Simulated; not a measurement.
# O8Mg2Na4Si, r2SCAN: a self-consistent calculation at fixed positions

Program: an electronic-structure code (development build), plane waves with its own PAW datasets. The cell is a crystal's, with a point defect. It was generated, and needn't be a real material.

## Input

Lengths are in Å, energies in eV and positions fractional. Keys for the starting density, mixing and convergence are left out.

```yaml
crystal:
  lattice:
    - [7.17528, 0.05878, -0.044878]
    - [0.045952, 5.409577, 0.016246]
    - [-0.030838, 0.015606, 5.364466]
  atoms:
    - { symbol: O, position: [0.713522, 0.61711, 0.431181] }
    - { symbol: O, position: [0.194802, 0.410985, 0.938167] }
    - { symbol: O, position: [0.286805, 0.751109, 0.314731] }
    - { symbol: O, position: [0.769953, 0.29478, 0.79358] }
    - { symbol: Mg, position: [0.004834, 0.181419, 0.995356] }
    - { symbol: Mg, position: [0.47631, 0.796596, 0.494786] }
    - { symbol: O, position: [0.927474, 0.208637, 0.347718] }
    - { symbol: O, position: [0.430004, 0.780705, 0.877172] }
    - { symbol: O, position: [0.566339, 0.157314, 0.403373] }
    - { symbol: O, position: [0.068764, 0.844068, 0.946764] }
    - { symbol: Na, position: [0.520332, 0.154857, 0.986958] }
    - { symbol: Na, position: [0.989058, 0.790243, 0.524293] }
    - { symbol: Na, position: [0.748614, 0.670452, 0.971815] }
    - { symbol: Na, position: [0.256685, 0.357937, 0.490948] }
    - { symbol: Si, position: [0.255124, 0.67199, 0.978179] }
kpoints:
  mp_grid: { grid: [3, 4, 4], shift: [0.0, 0.0, 0.0] }
magnetization:
  spin_polarized: false
scf:
  occupations: { method: fermi_dirac }
  lower_state_search: "off"
hamiltonian:
  pseudopotentials: { kind: paw }
  xc: r2scan
basis:
  ecutwfc: 500
```

## Result

- Free energy: -14995.6870 eV per cell, -999.7125 eV per atom (its zero depends on the PAW datasets)
- Energy extrapolated to zero smearing: -14995.4444 eV per cell
- Valence electrons: 108
- k-points at the start of the run: 26
- Spin: not polarised

Electrons near each atom are the smooth valence density's integral over a sphere (radii in Å: O 0.95, Mg 1.40, Na 1.40, Si 1.40). The spheres may overlap, only waves up to 11 Å⁻¹ are summed, and the values aren't ionic charges.

| Atom | Electrons |
|---|---|
| O 1 | 5.40 |
| O 2 | 5.98 |
| O 3 | 5.82 |
| O 4 | 5.41 |
| Mg 5 | 9.91 |
| Mg 6 | 10.29 |
| O 7 | 5.38 |
| O 8 | 5.96 |
| O 9 | 5.36 |
| O 10 | 5.89 |
| Na 11 | 8.45 |
| Na 12 | 8.37 |
| Na 13 | 8.32 |
| Na 14 | 8.29 |
| Si 15 | 7.89 |

Long-wave Fourier components of the smooth valence density, as its integral over the cell times exp(-iG·r), in electrons:

| h k l | d, Å | Re | Im |
|---|---|---|---|
| 1 0 0 | 7.174 | -0.36 | -2.68 |
| 0 1 0 | 5.409 | 0.89 | 5.78 |
| 0 0 1 | 5.364 | 3.34 | 1.04 |
| 1 1 0 | 4.354 | 1.47 | -5.17 |
| 1 0 -1 | 4.321 | 9.34 | 0.46 |
| 1 -1 0 | 4.285 | -4.36 | 7.53 |
| 1 0 1 | 4.271 | 5.19 | 2.67 |
| 0 1 1 | 3.820 | 1.83 | -11.6 |
| 0 1 -1 | 3.797 | 4.17 | -6.91 |
| 2 0 0 | 3.587 | 8.57 | -0.13 |
| 1 1 -1 | 3.385 | 2.12 | -2.62 |
| 1 1 1 | 3.377 | 0.65 | -4.87 |
| 1 -1 -1 | 3.368 | -2.60 | -2.28 |
| 1 -1 1 | 3.328 | 1.73 | -0.98 |

This state isn't known to be the ground state.
